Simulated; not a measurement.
# CrCs2F6, PBE: a self-consistent calculation at fixed positions

Program: an electronic-structure code (development build), plane waves with its own PAW datasets. The cell is a known structure type with other elements put in, then strained and with its atoms displaced. It was generated, and needn't be a real material.

## Input

Lengths are in Å, energies in eV and positions fractional. Keys for the starting density, mixing and convergence are left out.

```yaml
crystal:
  lattice:
    - [0.078961, 4.650518, 4.495614]
    - [4.308114, 0.131182, 4.443394]
    - [4.328983, 4.619167, 0.110313]
  atoms:
    - { symbol: Cr, position: [0.999925, 0.994577, 0.997787] }
    - { symbol: Cs, position: [0.239967, 0.252617, 0.259156] }
    - { symbol: Cs, position: [0.754831, 0.740363, 0.752629] }
    - { symbol: F, position: [0.806925, 0.202729, 0.192971] }
    - { symbol: F, position: [0.202651, 0.806344, 0.201051] }
    - { symbol: F, position: [0.202483, 0.795503, 0.807068] }
    - { symbol: F, position: [0.796142, 0.215848, 0.790402] }
    - { symbol: F, position: [0.205901, 0.198097, 0.790838] }
    - { symbol: F, position: [0.790369, 0.801226, 0.204499] }
kpoints:
  mp_grid: { grid: [4, 4, 4], shift: [0.5, 0.0, 0.0] }
magnetization:
  spin_polarized: false
scf:
  occupations: { method: fermi_dirac }
  lower_state_search: "off"
hamiltonian:
  pseudopotentials: { kind: paw }
  xc: pbe
basis:
  ecutwfc: 420
```

## Result

- Free energy: -19576.3149 eV per cell, -2175.1461 eV per atom (its zero depends on the PAW datasets)
- Energy extrapolated to zero smearing: -19576.1311 eV per cell
- Valence electrons: 74
- k-points at the start of the run: 32
- Spin: not polarised

Electrons near each atom are the smooth valence density's integral over a sphere (radii in Å: Cr 1.40, Cs 1.40, F 0.96). The spheres may overlap, only waves up to 11 Å⁻¹ are summed, and the values aren't ionic charges.

| Atom | Electrons |
|---|---|
| Cr 1 | 16.21 |
| Cs 2 | 6.70 |
| Cs 3 | 6.70 |
| F 4 | 6.76 |
| F 5 | 6.71 |
| F 6 | 6.79 |
| F 7 | 6.71 |
| F 8 | 6.73 |
| F 9 | 6.73 |

Long-wave Fourier components of the smooth valence density, as its integral over the cell times exp(-iG·r), in electrons:

| h k l | d, Å | Re | Im |
|---|---|---|---|
| 1 1 1 | 5.220 | 23.8 | 0.39 |
| 1 0 0 | 5.096 | 23.5 | -0.04 |
| 0 0 1 | 5.054 | 23.0 | 0.31 |
| 0 1 0 | 5.024 | 22.6 | 0.11 |
| 1 0 1 | 4.566 | 15.2 | 0.01 |
| 1 1 0 | 4.412 | 15.4 | -1.31 |
| 0 1 1 | 4.278 | 16.0 | 0.28 |
| 2 1 1 | 3.231 | 8.77 | -0.08 |
| 1 1 2 | 3.157 | 9.06 | 1.16 |
| 0 1 -1 | 3.117 | 8.25 | 1.66 |
| 1 2 1 | 3.091 | 8.75 | -0.41 |
| 1 -1 0 | 3.088 | 8.41 | -0.61 |
| 1 0 -1 | 3.052 | 8.48 | 0.23 |
| 2 1 2 | 2.777 | 7.57 | 0.59 |

This state isn't known to be the ground state.
